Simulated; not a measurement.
# Zn6S8P2, a composed functional: a self-consistent calculation at fixed positions

Program: an electronic-structure code (development build), plane waves with its own PAW datasets. The cell is a known structure type with other elements put in, at an estimated volume. It was generated, and needn't be a real material.

## Input

Lengths are in Å, energies in eV and positions fractional. Keys for the starting density, mixing and convergence are left out.

```yaml
crystal:
  lattice:
    - [6.548352, 0.0, 0.0]
    - [0.0, 7.531618, 0.0]
    - [0.0, 0.0, 6.264522]
  atoms:
    - { symbol: Zn, position: [0.165, 0.0, 0.5] }
    - { symbol: Zn, position: [0.835, 0.5, 0.0] }
    - { symbol: S, position: [0.33, 0.255, 0.367] }
    - { symbol: S, position: [0.67, 0.245, 0.867] }
    - { symbol: S, position: [0.67, 0.755, 0.867] }
    - { symbol: S, position: [0.33, 0.745, 0.367] }
    - { symbol: P, position: [0.82, 0.0, 0.0] }
    - { symbol: P, position: [0.18, 0.5, 0.5] }
    - { symbol: Zn, position: [0.333, 0.245, 0.99] }
    - { symbol: Zn, position: [0.667, 0.255, 0.49] }
    - { symbol: Zn, position: [0.667, 0.745, 0.49] }
    - { symbol: Zn, position: [0.333, 0.755, 0.99] }
    - { symbol: S, position: [0.83, 0.0, 0.36] }
    - { symbol: S, position: [0.17, 0.5, 0.86] }
    - { symbol: S, position: [0.14, 0.0, 0.875] }
    - { symbol: S, position: [0.86, 0.5, 0.375] }
kpoints:
  mp_grid: { grid: [3, 3, 3], shift: [0.0, 0.0, 0.0] }
magnetization:
  spin_polarized: false
scf:
  occupations: { method: fermi_dirac }
  lower_state_search: "off"
hamiltonian:
  pseudopotentials: { kind: paw }
  xc: { exchange: { slater: 0.32, b88: 0.68 }, correlation: pbe }
total_charge: -1
basis:
  ecutwfc: 420
```

## Result

- Free energy: -28338.5803 eV per cell, -1771.1613 eV per atom (its zero depends on the PAW datasets)
- Energy extrapolated to zero smearing: -28338.4407 eV per cell
- Valence electrons: 131
- k-points at the start of the run: 8
- Spin: not polarised

Electrons near each atom are the smooth valence density's integral over a sphere (radii in Å: Zn 1.40, S 1.32, P 1.39). The spheres may overlap, only waves up to 11 Å⁻¹ are summed, and the values aren't ionic charges.

| Atom | Electrons |
|---|---|
| Zn 1 | 11.49 |
| Zn 2 | 11.49 |
| S 3 | 5.47 |
| S 4 | 5.47 |
| S 5 | 5.47 |
| S 6 | 5.47 |
| P 7 | 4.81 |
| P 8 | 4.81 |
| Zn 9 | 11.50 |
| Zn 10 | 11.50 |
| Zn 11 | 11.50 |
| Zn 12 | 11.50 |
| S 13 | 5.48 |
| S 14 | 5.48 |
| S 15 | 5.48 |
| S 16 | 5.48 |

Long-wave Fourier components of the smooth valence density, as its integral over the cell times exp(-iG·r), in electrons:

| h k l | d, Å | Re | Im |
|---|---|---|---|
| 1 0 0 | 6.548 | -5.76 | 0.00 |
| 1 1 0 | 4.942 | 0.00 | -11.3 |
| 1 -1 0 | 4.942 | 0.00 | -11.3 |
| 0 1 1 | 4.816 | -11.6 | -0.14 |
| 0 1 -1 | 4.816 | -11.6 | 0.14 |
| 1 0 1 | 4.527 | 1.51 | -11.2 |
| 1 0 -1 | 4.527 | -1.51 | -11.2 |
| 1 1 1 | 3.880 | -7.16 | 0.41 |
| 1 1 -1 | 3.880 | -7.16 | -0.41 |
| 1 -1 1 | 3.880 | -7.16 | 0.41 |
| 1 -1 -1 | 3.880 | -7.16 | -0.41 |
| 0 2 0 | 3.766 | -13.5 | 0.00 |
| 2 0 0 | 3.274 | -39.4 | 0.00 |
| 1 2 0 | 3.264 | 40.4 | 0.00 |

This state isn't known to be the ground state.
